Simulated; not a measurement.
# CaAu2Ge2, PBE: a self-consistent calculation at fixed positions

Program: an electronic-structure code (development build), plane waves with its own PAW datasets. The cell is strained, with displaced atoms. It was generated, and needn't be a real material.

## Input

Lengths are in Å, energies in eV and positions fractional. Keys for the starting density, mixing and convergence are left out.

```yaml
crystal:
  lattice:
    - [-0.004461, 4.398599, 0.07894]
    - [4.382695, -0.004461, -0.002328]
    - [2.191806, 2.105923, -5.15124]
  atoms:
    - { symbol: Ca, position: [0.004908, 0.009808, 0.993059] }
    - { symbol: Au, position: [0.760092, 0.272083, 0.49523] }
    - { symbol: Au, position: [0.26142, 0.742192, 0.504565] }
    - { symbol: Ge, position: [0.376273, 0.375434, 0.244275] }
    - { symbol: Ge, position: [0.624234, 0.638194, 0.757681] }
kpoints:
  mp_grid: { grid: [5, 5, 4], shift: [0.5, 0.0, 0.5] }
magnetization:
  spin_polarized: false
scf:
  occupations: { method: methfessel_paxton, width: 0.1498 }
  lower_state_search: "off"
hamiltonian:
  pseudopotentials: { kind: paw }
  xc: pbe
basis:
  ecutwfc: 420
```

## Result

- Free energy: -36707.5051 eV per cell, -7341.5010 eV per atom (its zero depends on the PAW datasets)
- Energy extrapolated to zero smearing: -36707.5050 eV per cell
- Valence electrons: 76
- k-points at the start of the run: 50
- Spin: not polarised

Electrons near each atom are the smooth valence density's integral over a sphere (radii in Å: Ca 1.40, Au 1.40, Ge 1.40). The spheres may overlap, only waves up to 11 Å⁻¹ are summed, and the values aren't ionic charges.

| Atom | Electrons |
|---|---|
| Ca 1 | 8.38 |
| Au 2 | 18.03 |
| Au 3 | 18.02 |
| Ge 4 | 13.15 |
| Ge 5 | 13.16 |

Long-wave Fourier components of the smooth valence density, as its integral over the cell times exp(-iG·r), in electrons:

| h k l | d, Å | Re | Im |
|---|---|---|---|
| 0 0 1 | 5.187 | -23.1 | 0.32 |
| 1 0 0 | 4.101 | -9.14 | -0.18 |
| 0 1 1 | 4.039 | -8.26 | 0.63 |
| 0 1 0 | 4.036 | -10.9 | 0.34 |
| 1 0 1 | 3.997 | -8.48 | 0.15 |
| 1 -1 0 | 3.107 | 1.36 | 1.54 |
| 1 1 1 | 3.101 | 1.38 | 1.42 |
| 1 0 -1 | 2.766 | 17.0 | -0.30 |
| 0 1 2 | 2.716 | 15.5 | -0.45 |
| 0 1 -1 | 2.713 | 20.4 | -1.12 |
| 1 -1 -1 | 2.696 | 27.7 | -0.49 |
| 1 1 0 | 2.691 | 25.3 | -2.80 |
| 1 0 2 | 2.672 | 15.3 | 0.21 |
| 1 -1 1 | 2.636 | 25.3 | -0.09 |

This state isn't known to be the ground state.
